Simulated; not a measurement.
# Sb2Cl8Ca2, a composed functional: a self-consistent calculation at fixed positions

Program: an electronic-structure code (development build), plane waves with its own PAW datasets. The cell is a known structure type with other elements put in, then strained and with its atoms displaced. It was generated, and needn't be a real material.

## Input

Lengths are in Å, energies in eV and positions fractional. Keys for the starting density, mixing and convergence are left out.

```yaml
crystal:
  lattice:
    - [4.494096, 0.002066, -0.003241]
    - [2.243164, -8.434088, -0.003791]
    - [0.005372, -0.001913, -7.461659]
  atoms:
    - { symbol: Sb, position: [0.785876, 0.447681, 0.747682] }
    - { symbol: Sb, position: [0.22006, 0.552627, 0.237797] }
    - { symbol: Cl, position: [0.921934, 0.148331, 0.755229] }
    - { symbol: Cl, position: [0.067064, 0.854441, 0.255689] }
    - { symbol: Cl, position: [0.49938, 0.009977, 0.004441] }
    - { symbol: Cl, position: [0.513562, 0.001617, 0.498865] }
    - { symbol: Ca, position: [0.094437, 0.769238, 0.750984] }
    - { symbol: Ca, position: [0.869914, 0.238664, 0.236637] }
    - { symbol: Cl, position: [0.313259, 0.366276, 0.951836] }
    - { symbol: Cl, position: [0.704233, 0.632969, 0.458158] }
    - { symbol: Cl, position: [0.656654, 0.636959, 0.047327] }
    - { symbol: Cl, position: [0.333929, 0.365733, 0.543812] }
kpoints:
  mp_grid: { grid: [4, 2, 3], shift: [0.5, 0.0, 0.5] }
magnetization:
  spin_polarized: false
scf:
  occupations: { method: fermi_dirac }
  lower_state_search: "off"
hamiltonian:
  pseudopotentials: { kind: paw }
  xc: { exchange: { b88: 0.24, rpw86: 0.76 }, correlation: lda }
basis:
  ecutwfc: 420
```

## Result

- Free energy: -25769.2377 eV per cell, -2147.4365 eV per atom (its zero depends on the PAW datasets)
- Energy extrapolated to zero smearing: -25769.1553 eV per cell
- Valence electrons: 106
- k-points at the start of the run: 12
- Spin: not polarised

Electrons near each atom are the smooth valence density's integral over a sphere (radii in Å: Sb 1.40, Cl 1.28, Ca 1.40). The spheres may overlap, only waves up to 11 Å⁻¹ are summed, and the values aren't ionic charges.

| Atom | Electrons |
|---|---|
| Sb 1 | 12.95 |
| Sb 2 | 12.96 |
| Cl 3 | 6.24 |
| Cl 4 | 6.23 |
| Cl 5 | 6.21 |
| Cl 6 | 6.21 |
| Ca 7 | 8.20 |
| Ca 8 | 8.21 |
| Cl 9 | 6.31 |
| Cl 10 | 6.29 |
| Cl 11 | 6.30 |
| Cl 12 | 6.29 |

Long-wave Fourier components of the smooth valence density, as its integral over the cell times exp(-iG·r), in electrons:

| h k l | d, Å | Re | Im |
|---|---|---|---|
| 0 1 0 | 8.435 | -20.2 | -0.51 |
| 0 0 1 | 7.462 | 1.44 | -0.07 |
| 0 1 1 | 5.590 | 6.09 | -0.80 |
| 0 1 -1 | 5.587 | -7.17 | -0.77 |
| 1 0 0 | 4.344 | 4.98 | 1.88 |
| 1 1 0 | 4.342 | 3.51 | 2.08 |
| 0 2 0 | 4.218 | 9.25 | -0.05 |
| 1 0 1 | 3.756 | -11.4 | -0.31 |
| 1 1 1 | 3.755 | 12.1 | -1.32 |
| 1 0 -1 | 3.752 | 11.2 | -2.93 |
| 1 1 -1 | 3.750 | -9.76 | 0.52 |
| 0 0 2 | 3.731 | -17.8 | -2.54 |
| 0 2 1 | 3.672 | -11.1 | -1.52 |
| 0 2 -1 | 3.671 | 10.5 | -1.23 |

This state isn't known to be the ground state.
